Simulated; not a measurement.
# Sn2Rb4Au7, a composed functional: a self-consistent calculation at fixed positions

Program: an electronic-structure code (development build), plane waves with its own PAW datasets. The cell matches entry 7209423 of the Crystallography Open Database, at 1.033 times its volume per atom.

## Input

Lengths are in Å, energies in eV and positions fractional. Keys for the starting density, mixing and convergence are left out.

```yaml
crystal:
  lattice:
    - [6.874833, 0.0, 0.0]
    - [-3.437416, 5.953781, 0.0]
    - [-3.437416, 1.984594, 9.801939]
  atoms:
    - { symbol: Sn, position: [0.4507, 0.5493, 0.3521] }
    - { symbol: Sn, position: [0.5493, 0.4507, 0.6479] }
    - { symbol: Rb, position: [0.8122, 0.1878, 0.4366] }
    - { symbol: Rb, position: [0.1878, 0.8122, 0.5634] }
    - { symbol: Au, position: [0.0, 0.0, 0.0] }
    - { symbol: Au, position: [0.7867, 0.2133, 0.7688] }
    - { symbol: Au, position: [0.7867, 0.8046, 0.7688] }
    - { symbol: Au, position: [0.1954, 0.2133, 0.7688] }
    - { symbol: Au, position: [0.2133, 0.7867, 0.2312] }
    - { symbol: Au, position: [0.8046, 0.7867, 0.2312] }
    - { symbol: Au, position: [0.2133, 0.1954, 0.2312] }
    - { symbol: Rb, position: [0.6848, 0.3152, 0.0544] }
    - { symbol: Rb, position: [0.3152, 0.6848, 0.9456] }
kpoints:
  mp_grid: { grid: [3, 3, 2], shift: [0.0, 0.0, 0.5] }
magnetization:
  spin_polarized: false
scf:
  occupations: { method: cold, width: 0.0165 }
  lower_state_search: "off"
hamiltonian:
  pseudopotentials: { kind: paw }
  xc:
    exchange: { pbe: { weight: 1.0, kappa: 0.492, mu: 0.2197 } }
    correlation: pbe
basis:
  ecutwfc: 420
```

## Result

- Free energy: -117004.1015 eV per cell, -9000.3155 eV per atom (its zero depends on the PAW datasets)
- Energy extrapolated to zero smearing: -117004.1011 eV per cell
- Valence electrons: 197
- k-points at the start of the run: 6
- Spin: not polarised

Electrons near each atom are the smooth valence density's integral over a sphere (radii in Å: Sn 1.40, Rb 1.40, Au 1.40). The spheres may overlap, only waves up to 11 Å⁻¹ are summed, and the values aren't ionic charges.

| Atom | Electrons |
|---|---|
| Sn 1 | 12.38 |
| Sn 2 | 12.38 |
| Rb 3 | 7.44 |
| Rb 4 | 7.44 |
| Au 5 | 17.83 |
| Au 6 | 17.84 |
| Au 7 | 17.84 |
| Au 8 | 17.84 |
| Au 9 | 17.84 |
| Au 10 | 17.84 |
| Au 11 | 17.84 |
| Rb 12 | 7.44 |
| Rb 13 | 7.44 |

Long-wave Fourier components of the smooth valence density, as its integral over the cell times exp(-iG·r), in electrons:

| h k l | d, Å | Re | Im |
|---|---|---|---|
| 0 0 1 | 9.802 | 15.5 | 0.00 |
| 0 1 0 | 5.835 | 20.0 | 0.00 |
| 1 0 0 | 5.835 | 20.0 | 0.00 |
| 1 -1 -1 | 5.835 | 20.0 | 0.00 |
| 0 1 1 | 5.519 | 52.1 | 0.00 |
| 1 0 -1 | 5.519 | 52.1 | 0.00 |
| 1 -1 0 | 5.519 | 52.1 | 0.00 |
| 0 0 2 | 4.901 | -63.6 | 0.00 |
| 0 1 -1 | 4.627 | -6.21 | 0.00 |
| 1 0 1 | 4.627 | -6.21 | 0.00 |
| 1 -1 -2 | 4.627 | -6.24 | 0.00 |
| 0 1 2 | 4.184 | -1.04 | 0.00 |
| 1 0 -2 | 4.184 | -1.04 | 0.00 |
| 1 -1 1 | 4.184 | -1.04 | 0.00 |

This state isn't known to be the ground state.
